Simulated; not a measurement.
# Ni4Na8O8, PBE +U: a self-consistent calculation at fixed positions

Program: an electronic-structure code (development build), plane waves with its own PAW datasets. The cell matches entry 1528248 of the Crystallography Open Database, at 1.031 times its volume per atom.

## Input

Lengths are in Å, energies in eV and positions fractional. Keys for the starting density, mixing and convergence are left out.

```yaml
crystal:
  lattice:
    - [2.84857278, 0.0, 0.0]
    - [1.42428639, -5.12137021, -8.36389454]
    - [1.42428639, 5.12137021, -8.36389454]
  atoms:
    - { symbol: Ni, position: [0.0, 0.8781, 0.1219], spin: 2.0 }
    - { symbol: Ni, position: [0.5, 0.3781, 0.6219], spin: 2.0 }
    - { symbol: Ni, position: [0.25, 0.8719, 0.6281], spin: 2.0 }
    - { symbol: Ni, position: [0.75, 0.3719, 0.1281], spin: 2.0 }
    - { symbol: Na, position: [0.4237, 0.1819, 0.9707], spin: 0.0 }
    - { symbol: Na, position: [0.9237, 0.6819, 0.4707], spin: 0.0 }
    - { symbol: Na, position: [0.1737, 0.2207, 0.4319], spin: 0.0 }
    - { symbol: Na, position: [0.6737, 0.7207, 0.9319], spin: 0.0 }
    - { symbol: Na, position: [0.3347, 0.5174, 0.8132], spin: 0.0 }
    - { symbol: Na, position: [0.8347, 0.0174, 0.3132], spin: 0.0 }
    - { symbol: Na, position: [0.0847, 0.0632, 0.7674], spin: 0.0 }
    - { symbol: Na, position: [0.5847, 0.5632, 0.2674], spin: 0.0 }
    - { symbol: O, position: [0.29505, 0.22505, 0.18485], spin: 0.0 }
    - { symbol: O, position: [0.79505, 0.72505, 0.68485], spin: 0.0 }
    - { symbol: O, position: [0.04505, 0.43485, 0.47505], spin: 0.0 }
    - { symbol: O, position: [0.54505, 0.93485, 0.97505], spin: 0.0 }
    - { symbol: O, position: [0.2039, 0.5166, 0.0756], spin: 0.0 }
    - { symbol: O, position: [0.7039, 0.0166, 0.5756], spin: 0.0 }
    - { symbol: O, position: [0.4539, 0.8256, 0.2666], spin: 0.0 }
    - { symbol: O, position: [0.9539, 0.3256, 0.7666], spin: 0.0 }
kpoints:
  mp_grid: { grid: [6, 2, 2], shift: [0.5, 0.0, 0.0] }
magnetization:
  spin_polarized: true
scf:
  occupations: { method: cold, width: 0.0724 }
hamiltonian:
  pseudopotentials: { kind: paw }
  xc: pbe
  hubbard:
    projectors: all-electron-ortho-atomic
    sites: [{ species: Ni, l: d, u_eff: 6.36 }]
basis:
  ecutwfc: 420
```

## Result

- Free energy: -39784.9810 eV per cell, -1989.2490 eV per atom (its zero depends on the PAW datasets)
- Energy extrapolated to zero smearing: -39784.9810 eV per cell
- Valence electrons: 192
- k-points at the start of the run: 9
- Spin: collinear, with every site's spin moment under 0.01 μB

Electrons near each atom are the smooth valence density's integral over a sphere (radii in Å: Ni 1.38, Na 1.40, O 0.95). The spheres may overlap, only waves up to 11 Å⁻¹ are summed, and the values aren't ionic charges.

| Atom | Electrons |
|---|---|
| Ni 1 | 18.31 |
| Ni 2 | 18.31 |
| Ni 3 | 18.31 |
| Ni 4 | 18.31 |
| Na 5 | 8.47 |
| Na 6 | 8.47 |
| Na 7 | 8.47 |
| Na 8 | 8.47 |
| Na 9 | 8.41 |
| Na 10 | 8.41 |
| Na 11 | 8.41 |
| Na 12 | 8.41 |
| O 13 | 5.67 |
| O 14 | 5.67 |
| O 15 | 5.67 |
| O 16 | 5.67 |
| O 17 | 5.66 |
| O 18 | 5.66 |
| O 19 | 5.66 |
| O 20 | 5.66 |

Long-wave Fourier components of the smooth valence density, as its integral over the cell times exp(-iG·r), in electrons:

| h k l | d, Å | Re | Im |
|---|---|---|---|
| 0 1 -1 | 5.121 | 2.01 | 0.00 |
| 0 0 2 | 4.368 | -2.76 | -42.0 |
| 0 2 0 | 4.368 | 2.76 | 42.0 |
| 0 2 2 | 4.182 | 52.7 | -2.97 |
| 0 1 3 | 3.239 | 4.77 | 20.1 |
| 0 3 1 | 3.239 | 4.77 | 20.1 |
| 1 0 1 | 2.744 | 12.5 | 0.00 |
| 1 1 0 | 2.744 | 12.5 | 0.00 |
| 1 0 -1 | 2.608 | -22.4 | 19.1 |
| 1 1 2 | 2.608 | -22.4 | -19.1 |
| 1 2 1 | 2.608 | 22.4 | 19.1 |
| 1 -1 0 | 2.608 | 22.4 | -19.1 |
| 0 2 -2 | 2.561 | -66.5 | 0.00 |
| 0 2 4 | 2.449 | 5.75 | -92.5 |

This state isn't known to be the ground state.
